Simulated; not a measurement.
# Pd10As2, PBEsol: a self-consistent calculation at fixed positions

Program: an electronic-structure code (development build), plane waves with its own PAW datasets. The cell is strained, with displaced atoms. It was generated, and needn't be a real material.

## Input

Lengths are in Å, energies in eV and positions fractional. Keys for the starting density, mixing and convergence are left out.

```yaml
crystal:
  lattice:
    - [2.77254, 3.904941, -0.002764]
    - [2.773757, -3.905808, -0.008508]
    - [1.339928, -0.006384, -8.425272]
  atoms:
    - { symbol: Pd, position: [0.770423, 0.224208, 0.500045] }
    - { symbol: As, position: [0.766393, 0.817372, 0.710149] }
    - { symbol: As, position: [0.235553, 0.244049, 0.286243] }
    - { symbol: Pd, position: [0.256716, 0.263381, 0.989398] }
    - { symbol: Pd, position: [0.737349, 0.756699, 0.010399] }
    - { symbol: Pd, position: [0.103495, 0.861381, 0.508252] }
    - { symbol: Pd, position: [0.798855, 0.260212, 0.823967] }
    - { symbol: Pd, position: [0.694438, 0.172452, 0.177896] }
    - { symbol: Pd, position: [0.273863, 0.839353, 0.82165] }
    - { symbol: Pd, position: [0.220602, 0.764692, 0.172083] }
    - { symbol: Pd, position: [0.311077, 0.366005, 0.646993] }
    - { symbol: Pd, position: [0.593605, 0.681077, 0.344214] }
kpoints:
  mp_grid: { grid: [4, 4, 2], shift: [0.5, 0.5, 0.5] }
magnetization:
  spin_polarized: false
scf:
  occupations: { method: fermi_dirac, width: 0.0143 }
  lower_state_search: "off"
hamiltonian:
  pseudopotentials: { kind: paw }
  xc: pbesol
basis:
  ecutwfc: 420
```

## Result

- Free energy: -78694.0319 eV per cell, -6557.8360 eV per atom (its zero depends on the PAW datasets)
- Energy extrapolated to zero smearing: -78694.0296 eV per cell
- Valence electrons: 210
- k-points at the start of the run: 16
- Spin: not polarised

Electrons near each atom are the smooth valence density's integral over a sphere (radii in Å: Pd 1.40, As 1.40). The spheres may overlap, only waves up to 11 Å⁻¹ are summed, and the values aren't ionic charges.

| Atom | Electrons |
|---|---|
| Pd 1 | 17.32 |
| As 2 | 14.60 |
| As 3 | 14.44 |
| Pd 4 | 17.39 |
| Pd 5 | 17.40 |
| Pd 6 | 17.57 |
| Pd 7 | 17.45 |
| Pd 8 | 17.51 |
| Pd 9 | 17.41 |
| Pd 10 | 17.49 |
| Pd 11 | 17.32 |
| Pd 12 | 17.47 |

Long-wave Fourier components of the smooth valence density, as the integral over the cell of the density times exp(-iG·r), in electrons:

| h k l | d, Å | Re | Im |
|---|---|---|---|
| 0 0 1 | 8.422 | 3.98 | 0.51 |
| 0 1 0 | 4.484 | 15.8 | -2.51 |
| 1 0 0 | 4.484 | -3.68 | -1.00 |
| 0 0 2 | 4.211 | -7.79 | -2.92 |
| 0 1 1 | 4.192 | 3.68 | 3.40 |
| 1 0 1 | 4.189 | -8.80 | 7.30 |
| 1 -1 0 | 3.905 | 9.18 | 4.50 |
| 1 0 -1 | 3.761 | -1.92 | -12.7 |
| 0 1 -1 | 3.759 | 0.69 | 1.44 |
| 1 -1 -1 | 3.545 | -3.77 | 1.54 |
| 1 -1 1 | 3.541 | -2.91 | 2.80 |
| 0 1 2 | 3.293 | -0.88 | -3.55 |
| 1 0 2 | 3.289 | 7.46 | 2.64 |
| 1 0 -2 | 2.889 | 17.7 | 8.12 |

This state isn't known to be the ground state.
